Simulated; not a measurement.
# ITmO4Bi2, r2SCAN: a self-consistent calculation at fixed positions

Program: an electronic-structure code (development build), plane waves with its own PAW datasets. The cell is strained, with displaced atoms. It was generated, and needn't be a real material.

## Input

Lengths are in Å, energies in eV and positions fractional. Keys for the starting density, mixing and convergence are left out.

```yaml
crystal:
  lattice:
    - [3.78987, -0.004972, 0.003942]
    - [-0.004972, 3.751552, -0.002369]
    - [0.009699, -0.005828, 9.213219]
  atoms:
    - { symbol: I, position: [0.006164, 0.001817, 0.505391] }
    - { symbol: Tm, position: [0.015597, 0.951577, 0.005044] }
    - { symbol: O, position: [0.466273, 0.060619, 0.867325] }
    - { symbol: O, position: [0.015142, 0.46446, 0.885413] }
    - { symbol: O, position: [0.458806, 0.993468, 0.139094] }
    - { symbol: O, position: [0.045693, 0.57297, 0.155853] }
    - { symbol: Bi, position: [0.489873, 0.499584, 0.707773] }
    - { symbol: Bi, position: [0.49095, 0.5221, 0.253648] }
kpoints:
  mp_grid: { grid: [5, 5, 2], shift: [0.0, 0.5, 0.5] }
magnetization:
  spin_polarized: false
scf:
  occupations: { method: fermi_dirac }
  lower_state_search: standard
hamiltonian:
  pseudopotentials: { kind: paw }
  xc: r2scan
basis:
  ecutwfc: 500
```

## Result

- Free energy: -47547.2082 eV per cell, -5943.4010 eV per atom (its zero depends on the PAW datasets)
- Energy extrapolated to zero smearing: -47547.0478 eV per cell
- Valence electrons: 94
- k-points at the start of the run: 25
- Spin: not polarised

Electrons near each atom are the smooth valence density's integral over a sphere (radii in Å: I 1.40, Tm 1.40, O 0.95, Bi 1.40). The spheres may overlap, only waves up to 11 Å⁻¹ are summed, and the values aren't ionic charges.

| Atom | Electrons |
|---|---|
| I 1 | 15.21 |
| Tm 2 | 21.40 |
| O 3 | 5.67 |
| O 4 | 5.68 |
| O 5 | 5.84 |
| O 6 | 5.93 |
| Bi 7 | 12.62 |
| Bi 8 | 13.12 |

Long-wave Fourier components of the smooth valence density, as its integral over the cell times exp(-iG·r), in electrons:

| h k l | d, Å | Re | Im |
|---|---|---|---|
| 0 0 1 | 9.213 | 17.4 | -1.75 |
| 0 0 2 | 4.607 | 9.16 | -6.55 |
| 1 0 0 | 3.790 | 10.5 | -7.59 |
| 0 1 0 | 3.752 | 10.0 | 5.87 |
| 1 0 1 | 3.507 | 7.28 | -4.13 |
| 1 0 -1 | 3.502 | 9.32 | -3.28 |
| 0 1 -1 | 3.476 | 2.27 | 4.23 |
| 0 1 1 | 3.473 | 13.1 | 4.73 |
| 0 0 3 | 3.071 | -2.84 | 5.42 |
| 1 0 2 | 2.930 | 38.3 | 1.76 |
| 1 0 -2 | 2.924 | 40.9 | -2.47 |
| 0 1 -2 | 2.911 | 33.5 | 1.80 |
| 0 1 2 | 2.907 | 43.2 | 3.62 |
| 1 -1 0 | 2.670 | 20.5 | -6.93 |

This state isn't known to be the ground state.
